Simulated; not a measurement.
# B2Pt6Na2, PBE: a self-consistent calculation at fixed positions

Program: an electronic-structure code (development build), plane waves with its own PAW datasets. The cell matches entry 1511249 of the Crystallography Open Database, at 1.038 times its volume per atom.

## Input

Lengths are in Å, energies in eV and positions fractional. Keys for the starting density, mixing and convergence are left out.

```yaml
crystal:
  lattice:
    - [2.807957, 4.863522, 0.0]
    - [-2.807957, 4.863522, 0.0]
    - [0.0, 0.0, 5.572381]
  atoms:
    - { symbol: B, position: [0.3333, 0.3334, 0.5] }
    - { symbol: B, position: [0.6666, 0.6667, 0.5] }
    - { symbol: Pt, position: [0.5, 0.5, 0.2422] }
    - { symbol: Pt, position: [0.5, 0.0, 0.2422] }
    - { symbol: Pt, position: [0.0, 0.5, 0.2422] }
    - { symbol: Pt, position: [0.0, 0.5, 0.7578] }
    - { symbol: Pt, position: [0.5, 0.0, 0.7578] }
    - { symbol: Pt, position: [0.5, 0.5, 0.7578] }
    - { symbol: Na, position: [0.0, 0.0, 0.0] }
    - { symbol: Na, position: [0.0, 0.0, 0.5] }
kpoints:
  mp_grid: { grid: [4, 4, 3], shift: [0.0, 0.0, 0.0] }
magnetization:
  spin_polarized: false
scf:
  occupations: { method: fermi_dirac }
  lower_state_search: "off"
hamiltonian:
  pseudopotentials: { kind: paw }
  xc: pbe
basis:
  ecutwfc: 420
```

## Result

- Free energy: -78427.4977 eV per cell, -7842.7498 eV per atom (its zero depends on the PAW datasets)
- Energy extrapolated to zero smearing: -78427.4659 eV per cell
- Valence electrons: 132
- k-points at the start of the run: 14
- Spin: not polarised

Electrons near each atom are the smooth valence density's integral over a sphere (radii in Å: B 1.15, Pt 1.40, Na 1.40). The spheres may overlap, only waves up to 11 Å⁻¹ are summed, and the values aren't ionic charges.

| Atom | Electrons |
|---|---|
| B 1 | 3.26 |
| B 2 | 3.26 |
| Pt 3 | 17.12 |
| Pt 4 | 17.12 |
| Pt 5 | 17.12 |
| Pt 6 | 17.12 |
| Pt 7 | 17.12 |
| Pt 8 | 17.12 |
| Na 9 | 8.42 |
| Na 10 | 8.38 |

Long-wave Fourier components of the smooth valence density, as its integral over the cell times exp(-iG·r), in electrons:

| h k l | d, Å | Re | Im |
|---|---|---|---|
| 0 0 1 | 5.572 | -0.16 | 0.00 |
| 0 1 0 | 4.864 | -15.9 | 0.00 |
| 1 0 0 | 4.864 | -15.9 | 0.00 |
| 1 1 0 | 4.864 | -15.9 | 0.00 |
| 0 1 1 | 3.664 | 0.54 | 0.00 |
| 0 1 -1 | 3.664 | 0.54 | 0.00 |
| 1 0 1 | 3.664 | 0.54 | 0.00 |
| 1 0 -1 | 3.664 | 0.54 | 0.00 |
| 1 1 1 | 3.664 | 0.54 | 0.00 |
| 1 1 -1 | 3.664 | 0.54 | 0.00 |
| 1 -1 0 | 2.808 | -5.26 | 0.00 |
| 1 2 0 | 2.808 | -5.26 | 0.00 |
| 2 1 0 | 2.808 | -5.26 | 0.00 |
| 0 0 2 | 2.786 | -44.8 | 0.00 |

This state isn't known to be the ground state.
